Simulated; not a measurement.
# Rh4Te2, r2SCAN with spin-orbit coupling: a self-consistent calculation at fixed positions

Program: an electronic-structure code (development build), plane waves with its own PAW datasets. The cell is a known structure type with other elements put in, at an estimated volume. It was generated, and needn't be a real material.

## Input

Lengths are in Å, energies in eV and positions fractional. Keys for the starting density, mixing and convergence are left out.

```yaml
crystal:
  lattice:
    - [0.0, 3.89791, 3.89791]
    - [3.89791, 0.0, 3.89791]
    - [3.89791, 3.89791, 0.0]
  atoms:
    - { symbol: Rh, position: [0.625, 0.625, 0.625] }
    - { symbol: Rh, position: [0.125, 0.625, 0.625] }
    - { symbol: Rh, position: [0.625, 0.625, 0.125] }
    - { symbol: Rh, position: [0.625, 0.125, 0.625] }
    - { symbol: Te, position: [0.0, 0.0, 0.0] }
    - { symbol: Te, position: [0.25, 0.25, 0.25] }
kpoints:
  mp_grid: { grid: [4, 4, 4], shift: [0.0, 0.0, 0.0] }
magnetization:
  noncollinear: true
  spin_orbit: true
scf:
  occupations: { method: fermi_dirac }
hamiltonian:
  pseudopotentials: { kind: paw_fr }
  xc: r2scan
basis:
  ecutwfc: 500
```

## Result

- Free energy: -39597.1797 eV per cell, -6599.5299 eV per atom (its zero depends on the PAW datasets)
- Energy extrapolated to zero smearing: -39597.0220 eV per cell
- Valence electrons: 100
- k-points at the start of the run: 8
- Spin: spinor wavefunctions, with every site's spin moment under 0.01 μB

Electrons near each atom are the smooth valence density's integral over a sphere (radii in Å: Rh 1.40, Te 1.40). The spheres may overlap, only waves up to 11 Å⁻¹ are summed, and the values aren't ionic charges.

| Atom | Electrons |
|---|---|
| Rh 1 | 16.09 |
| Rh 2 | 16.09 |
| Rh 3 | 16.09 |
| Rh 4 | 16.09 |
| Te 5 | 13.86 |
| Te 6 | 13.86 |

Long-wave Fourier components of the smooth valence density, as its integral over the cell times exp(-iG·r), in electrons:

| h k l | d, Å | Re | Im |
|---|---|---|---|
| 0 1 0 | 4.501 | -7.17 | 7.17 |
| 1 0 0 | 4.501 | -7.17 | 7.17 |
| 0 0 1 | 4.501 | -7.17 | 7.17 |
| 1 1 1 | 4.501 | -7.17 | -7.17 |
| 1 -1 0 | 2.756 | 17.2 | 0.00 |
| 0 1 -1 | 2.756 | 17.2 | 0.00 |
| 1 0 -1 | 2.756 | 17.2 | 0.00 |
| 1 2 1 | 2.756 | 17.2 | 0.00 |
| 2 1 1 | 2.756 | 17.2 | 0.00 |
| 1 1 2 | 2.756 | 17.2 | 0.00 |
| 0 2 1 | 2.350 | 19.1 | 19.1 |
| 1 1 -1 | 2.350 | 19.1 | -19.1 |
| 1 2 0 | 2.350 | 19.1 | 19.1 |
| 1 -1 1 | 2.350 | 19.1 | -19.1 |

This state isn't known to be the ground state.
